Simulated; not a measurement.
# HgSnCu2S4Si, a composed functional: a self-consistent calculation at fixed positions

Program: an electronic-structure code (development build), plane waves with its own PAW datasets. The cell is a crystal's, with a point defect. It was generated, and needn't be a real material.

## Input

Lengths are in Å, energies in eV and positions fractional. Keys for the starting density, mixing and convergence are left out.

```yaml
crystal:
  lattice:
    - [-0.023669, 5.828643, 0.019348]
    - [5.654333, -0.023669, -0.038828]
    - [2.853118, 2.883658, -5.485378]
  atoms:
    - { symbol: Hg, position: [0.990827, 0.003071, 0.994764] }
    - { symbol: Sn, position: [0.49104, 0.505075, 0.001317] }
    - { symbol: Cu, position: [0.244349, 0.762326, 0.498027] }
    - { symbol: Cu, position: [0.738619, 0.24177, 0.523611] }
    - { symbol: S, position: [0.600489, 0.596621, 0.278094] }
    - { symbol: S, position: [0.391002, 0.863947, 0.723008] }
    - { symbol: S, position: [0.129719, 0.123574, 0.259492] }
    - { symbol: S, position: [0.876191, 0.391285, 0.725087] }
    - { symbol: Si, position: [0.443681, 0.007904, 0.056839] }
kpoints:
  mp_grid: { grid: [4, 4, 4], shift: [0.0, 0.0, 0.0] }
magnetization:
  spin_polarized: false
scf:
  occupations: { method: cold, width: 0.055 }
  lower_state_search: "off"
hamiltonian:
  pseudopotentials: { kind: paw }
  xc: { exchange: { b88: 0.84, slater: 0.16 }, correlation: pbesol }
total_charge: -1
basis:
  ecutwfc: 420
```

## Result

- Free energy: -37284.8921 eV per cell, -4142.7658 eV per atom (its zero depends on the PAW datasets)
- Energy extrapolated to zero smearing: -37284.8923 eV per cell
- Valence electrons: 101
- k-points at the start of the run: 36
- Spin: not polarised

Electrons near each atom are the smooth valence density's integral over a sphere (radii in Å: Hg 1.40, Sn 1.40, Cu 1.40, S 1.32, Si 1.40). The spheres may overlap, only waves up to 11 Å⁻¹ are summed, and the values aren't ionic charges.

| Atom | Electrons |
|---|---|
| Hg 1 | 18.73 |
| Sn 2 | 12.57 |
| Cu 3 | 18.76 |
| Cu 4 | 18.58 |
| S 5 | 5.45 |
| S 6 | 5.48 |
| S 7 | 5.70 |
| S 8 | 5.48 |
| Si 9 | 3.67 |

Long-wave Fourier components of the smooth valence density, as its integral over the cell times exp(-iG·r), in electrons:

| h k l | d, Å | Re | Im |
|---|---|---|---|
| 0 0 1 | 5.475 | -6.06 | 1.83 |
| 1 0 0 | 5.159 | 1.61 | -0.88 |
| 1 0 1 | 5.131 | 0.35 | 0.97 |
| 0 1 1 | 5.052 | 7.78 | -0.84 |
| 0 1 0 | 4.996 | 9.16 | -0.14 |
| 1 -1 0 | 4.075 | -9.02 | -0.86 |
| 1 1 1 | 4.042 | -9.05 | 2.66 |
| 1 -1 -1 | 3.292 | 51.8 | 16.5 |
| 1 1 2 | 3.260 | 49.6 | 10.8 |
| 1 -1 1 | 3.246 | 50.2 | -9.77 |
| 1 1 0 | 3.244 | 51.1 | -10.1 |
| 1 0 -1 | 3.103 | 7.39 | -0.98 |
| 0 1 2 | 3.086 | 2.80 | 0.25 |
| 1 0 2 | 3.084 | 7.50 | 1.17 |

This state isn't known to be the ground state.
